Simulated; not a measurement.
# Cl6K2Mn, r2SCAN: a self-consistent calculation at fixed positions

Program: an electronic-structure code (development build), plane waves with its own PAW datasets. The cell matches entry 4344121 of the Crystallography Open Database, at 0.992 times its volume per atom.

## Input

Lengths are in Å, energies in eV and positions fractional. Keys for the starting density, mixing and convergence are left out.

```yaml
crystal:
  lattice:
    - [0.0, 4.80857, 4.80857]
    - [4.80857, 0.0, 4.80857]
    - [4.80857, 4.80857, 0.0]
  atoms:
    - { symbol: Cl, position: [0.764, 0.236, 0.236] }
    - { symbol: Cl, position: [0.236, 0.764, 0.236] }
    - { symbol: Cl, position: [0.236, 0.764, 0.764] }
    - { symbol: Cl, position: [0.764, 0.236, 0.764] }
    - { symbol: Cl, position: [0.236, 0.236, 0.764] }
    - { symbol: Cl, position: [0.764, 0.764, 0.236] }
    - { symbol: K, position: [0.25, 0.25, 0.25] }
    - { symbol: K, position: [0.75, 0.75, 0.75] }
    - { symbol: Mn, position: [0.0, 0.0, 0.0] }
kpoints:
  mp_grid: { grid: [3, 3, 3], shift: [0.0, 0.0, 0.0] }
magnetization:
  spin_polarized: false
scf:
  occupations: { method: methfessel_paxton, width: 0.0129 }
  lower_state_search: "off"
hamiltonian:
  pseudopotentials: { kind: paw }
  xc: r2scan
basis:
  ecutwfc: 500
```

## Result

- Free energy: -13502.7650 eV per cell, -1500.3072 eV per atom (its zero depends on the PAW datasets)
- Energy extrapolated to zero smearing: -13502.7646 eV per cell
- Valence electrons: 75
- k-points at the start of the run: 4
- Spin: not polarised

Electrons near each atom are the smooth valence density's integral over a sphere (radii in Å: Cl 1.28, K 1.40, Mn 1.40). The spheres may overlap, only waves up to 11 Å⁻¹ are summed, and the values aren't ionic charges.

| Atom | Electrons |
|---|---|
| Cl 1 | 6.22 |
| Cl 2 | 6.22 |
| Cl 3 | 6.22 |
| Cl 4 | 6.22 |
| Cl 5 | 6.22 |
| Cl 6 | 6.22 |
| K 7 | 7.80 |
| K 8 | 7.80 |
| Mn 9 | 14.82 |

Long-wave Fourier components of the smooth valence density, as its integral over the cell times exp(-iG·r), in electrons:

| h k l | d, Å | Re | Im |
|---|---|---|---|
| 0 0 1 | 5.553 | 16.1 | 0.00 |
| 0 1 0 | 5.553 | 16.1 | 0.00 |
| 1 0 0 | 5.553 | 16.1 | 0.00 |
| 1 1 1 | 5.553 | 16.1 | 0.00 |
| 0 1 1 | 4.809 | 9.85 | 0.00 |
| 1 0 1 | 4.809 | 9.85 | 0.00 |
| 1 1 0 | 4.809 | 9.85 | 0.00 |
| 0 1 -1 | 3.400 | 14.1 | 0.00 |
| 1 0 -1 | 3.400 | 14.1 | 0.00 |
| 1 1 2 | 3.400 | 14.1 | 0.00 |
| 1 2 1 | 3.400 | 14.1 | 0.00 |
| 1 -1 0 | 3.400 | 14.1 | 0.00 |
| 2 1 1 | 3.400 | 14.1 | 0.00 |
| 0 1 2 | 2.900 | 9.45 | 0.00 |

This state isn't known to be the ground state.
